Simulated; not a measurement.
# Se8Os4, PBE: a self-consistent calculation at fixed positions

Program: an electronic-structure code (development build), plane waves with its own PAW datasets. The cell is a known structure type with other elements put in, then strained and with its atoms displaced. It was generated, and needn't be a real material.

## Input

Lengths are in Å, energies in eV and positions fractional. Keys for the starting density, mixing and convergence are left out.

```yaml
crystal:
  lattice:
    - [5.784064, 0.013915, -0.064921]
    - [0.013915, 5.752592, -0.009576]
    - [-0.064921, -0.009576, 5.867963]
  atoms:
    - { symbol: Se, position: [0.34019, 0.388301, 0.360413] }
    - { symbol: Se, position: [0.093942, 0.619125, 0.900097] }
    - { symbol: Se, position: [0.901162, 0.099645, 0.651469] }
    - { symbol: Se, position: [0.644625, 0.87337, 0.115514] }
    - { symbol: Se, position: [0.602225, 0.635728, 0.619219] }
    - { symbol: Se, position: [0.896793, 0.378923, 0.140631] }
    - { symbol: Se, position: [0.142468, 0.863056, 0.367947] }
    - { symbol: Se, position: [0.378474, 0.175251, 0.895613] }
    - { symbol: Os, position: [0.006517, 0.029327, 0.006627] }
    - { symbol: Os, position: [0.529286, 0.026055, 0.530733] }
    - { symbol: Os, position: [0.5129, 0.525572, 0.973515] }
    - { symbol: Os, position: [0.985206, 0.495978, 0.479781] }
kpoints:
  mp_grid: { grid: [3, 3, 3], shift: [0.5, 0.0, 0.0] }
magnetization:
  spin_polarized: false
scf:
  occupations: { method: fermi_dirac }
  lower_state_search: "off"
hamiltonian:
  pseudopotentials: { kind: paw }
  xc: pbe
basis:
  ecutwfc: 420
```

## Result

- Free energy: -89286.7616 eV per cell, -7440.5635 eV per atom (its zero depends on the PAW datasets)
- Energy extrapolated to zero smearing: -89286.7285 eV per cell
- Valence electrons: 192
- k-points at the start of the run: 14
- Spin: not polarised

Electrons near each atom are the smooth valence density's integral over a sphere (radii in Å: Se 1.40, Os 1.40). The spheres may overlap, only waves up to 11 Å⁻¹ are summed, and the values aren't ionic charges.

| Atom | Electrons |
|---|---|
| Se 1 | 15.46 |
| Se 2 | 15.41 |
| Se 3 | 15.72 |
| Se 4 | 15.49 |
| Se 5 | 15.65 |
| Se 6 | 16.00 |
| Se 7 | 15.39 |
| Se 8 | 15.63 |
| Os 9 | 15.62 |
| Os 10 | 15.18 |
| Os 11 | 15.55 |
| Os 12 | 15.52 |

Long-wave Fourier components of the smooth valence density, as its integral over the cell times exp(-iG·r), in electrons:

| h k l | d, Å | Re | Im |
|---|---|---|---|
| 0 0 1 | 5.867 | 5.19 | -0.94 |
| 1 0 0 | 5.783 | 5.66 | 0.11 |
| 0 1 0 | 5.753 | -3.90 | -1.55 |
| 1 0 -1 | 4.165 | 7.33 | 8.02 |
| 0 1 -1 | 4.114 | -2.39 | -7.42 |
| 0 1 1 | 4.101 | 0.42 | 1.78 |
| 1 1 0 | 4.088 | -4.77 | 2.08 |
| 1 0 1 | 4.073 | -2.96 | -6.65 |
| 1 -1 0 | 4.069 | 6.33 | 7.91 |
| 1 1 -1 | 3.383 | 5.27 | -3.82 |
| 1 -1 -1 | 3.365 | 11.3 | -8.33 |
| 1 1 1 | 3.326 | 3.08 | 4.68 |
| 1 -1 1 | 3.323 | 10.9 | 6.71 |
| 0 0 2 | 2.933 | 33.9 | 1.01 |

This state isn't known to be the ground state.
